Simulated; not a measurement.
# Zn2Cr4S8, r2SCAN: a self-consistent calculation at fixed positions

Program: an electronic-structure code (development build), plane waves with its own PAW datasets. The cell is a slab in vacuum. It was generated, and needn't be a real material.

## Input

Lengths are in Å, energies in eV and positions fractional. Keys for the starting density, mixing and convergence are left out.

```yaml
crystal:
  lattice:
    - [9.682671, 0.0, 0.0]
    - [0.032249, -6.945062, 0.0]
    - [0.0, 0.0, 19.01174964]
  atoms:
    - { symbol: Zn, position: [0.236945, 0.376392, 0.44709194] }
    - { symbol: Zn, position: [0.998004, 0.852504, 0.44798158] }
    - { symbol: Cr, position: [0.616465, 0.132636, 0.45509034] }
    - { symbol: Cr, position: [0.37574, 0.88591, 0.54117349] }
    - { symbol: Cr, position: [0.606511, 0.633143, 0.45570519] }
    - { symbol: Cr, position: [0.856454, 0.370773, 0.54525125] }
    - { symbol: S, position: [0.379713, 0.649347, 0.44886818] }
    - { symbol: S, position: [0.622306, 0.373555, 0.53832391] }
    - { symbol: S, position: [0.378125, 0.094915, 0.44985118] }
    - { symbol: S, position: [0.110155, 0.872953, 0.55290806] }
    - { symbol: S, position: [0.097007, 0.37477, 0.54873617] }
    - { symbol: S, position: [0.843196, 0.597639, 0.45429027] }
    - { symbol: S, position: [0.599328, 0.879564, 0.53293902] }
    - { symbol: S, position: [0.852851, 0.155146, 0.44934412] }
kpoints:
  mp_grid: { grid: [2, 3, 1], shift: [0.0, 0.0, 0.0] }
magnetization:
  spin_polarized: false
scf:
  occupations: { method: fermi_dirac }
  lower_state_search: "off"
hamiltonian:
  pseudopotentials: { kind: paw }
  xc: r2scan
efield:
  axis: 3
  dipole_correction: true
basis:
  ecutwfc: 500
```

## Result

- Free energy: -27424.5607 eV per cell, -1958.8972 eV per atom (its zero depends on the PAW datasets)
- Energy extrapolated to zero smearing: -27424.2529 eV per cell
- Valence electrons: 128
- k-points at the start of the run: 4
- Spin: not polarised

Electrons near each atom are the smooth valence density's integral over a sphere (radii in Å: Zn 1.40, Cr 1.40, S 1.32). The spheres may overlap, only waves up to 11 Å⁻¹ are summed, and the values aren't ionic charges.

| Atom | Electrons |
|---|---|
| Zn 1 | 11.14 |
| Zn 2 | 11.15 |
| Cr 3 | 13.40 |
| Cr 4 | 13.33 |
| Cr 5 | 13.48 |
| Cr 6 | 13.31 |
| S 7 | 5.41 |
| S 8 | 5.42 |
| S 9 | 5.40 |
| S 10 | 5.15 |
| S 11 | 5.19 |
| S 12 | 5.39 |
| S 13 | 5.54 |
| S 14 | 5.33 |

Long-wave Fourier components of the smooth valence density, as its integral over the cell times exp(-iG·r), in electrons:

| h k l | d, Å | Re | Im |
|---|---|---|---|
| 0 0 1 | 19.012 | -121 | -8.74 |
| 1 0 0 | 9.683 | -10.3 | 8.68 |
| 0 0 2 | 9.506 | 100 | 15.8 |
| 1 0 1 | 8.628 | 11.7 | -5.44 |
| 1 0 -1 | 8.628 | 8.76 | -11.6 |
| 0 1 0 | 6.945 | -0.37 | 0.12 |
| 1 0 2 | 6.783 | -12.5 | 2.54 |
| 1 0 -2 | 6.783 | -7.16 | 13.6 |
| 0 1 1 | 6.523 | 0.95 | 0.11 |
| 0 1 -1 | 6.523 | -0.37 | -0.50 |
| 0 0 3 | 6.337 | -71.7 | -20.1 |
| 1 1 0 | 5.656 | 0.24 | -13.2 |
| 1 -1 0 | 5.631 | -15.3 | -1.67 |
| 0 1 2 | 5.608 | -1.32 | -0.19 |

This state isn't known to be the ground state.
